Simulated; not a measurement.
# Sb4Nd3Pt7, PBE: a self-consistent calculation at fixed positions

Program: an electronic-structure code (development build), plane waves with its own PAW datasets. The cell is a slab in vacuum. It was generated, and needn't be a real material.

## Input

Lengths are in Å, energies in eV and positions fractional. Keys for the starting density, mixing and convergence are left out.

```yaml
crystal:
  lattice:
    - [8.779589, 0.0, 0.0]
    - [-1.053772, -4.160087, 0.0]
    - [0.0, 0.0, 19.66344]
  atoms:
    - { symbol: Sb, position: [0.137958, 0.323688, 0.024987] }
    - { symbol: Sb, position: [0.803694, 0.69118, 0.091544] }
    - { symbol: Nd, position: [0.428415, 0.560452, 0.378236] }
    - { symbol: Nd, position: [0.272821, 0.93551, 0.130451] }
    - { symbol: Nd, position: [0.836647, 0.782425, 0.265797] }
    - { symbol: Pt, position: [0.996521, 0.31958, 0.146827] }
    - { symbol: Pt, position: [0.687868, 0.190991, 0.368168] }
    - { symbol: Pt, position: [0.460165, 0.597353, 0.201701] }
    - { symbol: Pt, position: [0.195009, 0.933416, 0.32799] }
    - { symbol: Pt, position: [0.631333, 0.163148, 0.136294] }
    - { symbol: Pt, position: [0.073407, 0.410738, 0.39609] }
    - { symbol: Pt, position: [0.476018, 0.526747, 0.056545] }
    - { symbol: Sb, position: [0.15883, 0.462302, 0.257486] }
    - { symbol: Sb, position: [0.523706, 0.115746, 0.277957] }
kpoints:
  mp_grid: { grid: [2, 4, 1], shift: [0.0, 0.0, 0.0] }
magnetization:
  spin_polarized: false
scf:
  occupations: { method: fermi_dirac }
  lower_state_search: "off"
hamiltonian:
  pseudopotentials: { kind: paw }
  xc: pbe
basis:
  ecutwfc: 420
```

## Result

- Free energy: -135590.5026 eV per cell, -9685.0359 eV per atom (its zero depends on the PAW datasets)
- Energy extrapolated to zero smearing: -135589.4817 eV per cell
- Valence electrons: 228
- k-points at the start of the run: 6
- Spin: not polarised

Electrons near each atom are the smooth valence density's integral over a sphere (radii in Å: Sb 1.40, Nd 1.40, Pt 1.40). The spheres may overlap, only waves up to 11 Å⁻¹ are summed, and the values aren't ionic charges.

| Atom | Electrons |
|---|---|
| Sb 1 | 13.03 |
| Sb 2 | 13.08 |
| Nd 3 | 11.59 |
| Nd 4 | 11.57 |
| Nd 5 | 11.43 |
| Pt 6 | 17.00 |
| Pt 7 | 17.13 |
| Pt 8 | 17.08 |
| Pt 9 | 17.16 |
| Pt 10 | 16.95 |
| Pt 11 | 16.80 |
| Pt 12 | 16.77 |
| Sb 13 | 13.40 |
| Sb 14 | 13.60 |

Long-wave Fourier components of the smooth valence density, as its integral over the cell times exp(-iG·r), in electrons:

| h k l | d, Å | Re | Im |
|---|---|---|---|
| 0 0 1 | 19.663 | 31.7 | -163 |
| 0 0 2 | 9.832 | -35.7 | -15.0 |
| 1 0 0 | 8.511 | -12.2 | -15.9 |
| 1 0 1 | 7.811 | -15.8 | 14.4 |
| 1 0 -1 | 7.811 | 1.18 | -9.00 |
| 0 0 3 | 6.554 | 21.7 | -41.4 |
| 1 0 2 | 6.435 | 21.2 | 9.53 |
| 1 0 -2 | 6.435 | -4.86 | -8.35 |
| 1 0 3 | 5.193 | 9.47 | -19.2 |
| 1 0 -3 | 5.193 | -5.32 | -13.7 |
| 0 0 4 | 4.916 | -40.9 | -25.3 |
| 1 0 4 | 4.257 | -3.75 | -10.4 |
| 1 0 -4 | 4.257 | 0.14 | -20.4 |
| 2 0 0 | 4.255 | 14.0 | -31.8 |

This state isn't known to be the ground state.
